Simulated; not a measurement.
# CeZn5, r2SCAN: a self-consistent calculation at fixed positions

Program: an electronic-structure code (development build), plane waves with its own PAW datasets. The system is an isolated atom, molecule or cluster in a periodic box.

## Input

Lengths are in Å, energies in eV and positions fractional. Keys for the starting density, mixing and convergence are left out.

```yaml
crystal:
  lattice:
    - [10.834777, 0.0, 0.0]
    - [0.0, 10.834777, 0.0]
    - [0.0, 0.0, 10.834777]
  atoms:
    - { symbol: Ce, position: [0.5, 0.5, 0.5] }
    - { symbol: Zn, position: [0.659947837, 0.659947837, 0.659947837] }
    - { symbol: Zn, position: [0.340052163, 0.659947837, 0.659947837] }
    - { symbol: Zn, position: [0.659947837, 0.340052163, 0.340052163] }
    - { symbol: Zn, position: [0.659947837, 0.659947837, 0.340052163] }
    - { symbol: Zn, position: [0.340052163, 0.340052163, 0.659947837] }
kpoints:
  mp_grid: { grid: [1, 1, 1], shift: [0.0, 0.0, 0.0] }
magnetization:
  spin_polarized: false
scf:
  occupations: { method: fermi_dirac }
  lower_state_search: standard
hamiltonian:
  pseudopotentials: { kind: paw }
  xc: r2scan
basis:
  ecutwfc: 500
```

## Result

- Free energy: -23208.7348 eV per cell, -3868.1225 eV per atom (its zero depends on the PAW datasets)
- Energy extrapolated to zero smearing: -23208.4631 eV per cell
- Valence electrons: 72
- k-points at the start of the run: 1
- Spin: not polarised

Electrons near each atom are the smooth valence density's integral over a sphere (radii in Å: Ce 1.40, Zn 1.40). The spheres may overlap, only waves up to 11 Å⁻¹ are summed, and the values aren't ionic charges.

| Atom | Electrons |
|---|---|
| Ce 1 | 9.35 |
| Zn 2 | 10.86 |
| Zn 3 | 10.87 |
| Zn 4 | 10.87 |
| Zn 5 | 10.87 |
| Zn 6 | 10.87 |

Long-wave Fourier components of the smooth valence density, as its integral over the cell times exp(-iG·r), in electrons:

| h k l | d, Å | Re | Im |
|---|---|---|---|
| 0 0 1 | 10.835 | -42.1 | 9.85 |
| 0 1 0 | 10.835 | -42.0 | 9.87 |
| 1 0 0 | 10.835 | -42.1 | 9.85 |
| 0 1 1 | 7.661 | 18.1 | -10.3 |
| 0 1 -1 | 7.661 | 34.1 | 0.07 |
| 1 0 1 | 7.661 | 50.2 | -10.2 |
| 1 0 -1 | 7.661 | 2.22 | 0.00 |
| 1 1 0 | 7.661 | 18.1 | -10.3 |
| 1 -1 0 | 7.661 | 34.1 | -0.07 |
| 1 1 1 | 6.255 | -21.8 | 1.58 |
| 1 1 -1 | 6.255 | -4.94 | 9.14 |
| 1 -1 1 | 6.255 | -38.4 | 9.22 |
| 1 -1 -1 | 6.255 | -4.94 | -9.14 |
| 0 0 2 | 5.417 | -13.5 | -9.68 |

This state isn't known to be the ground state.
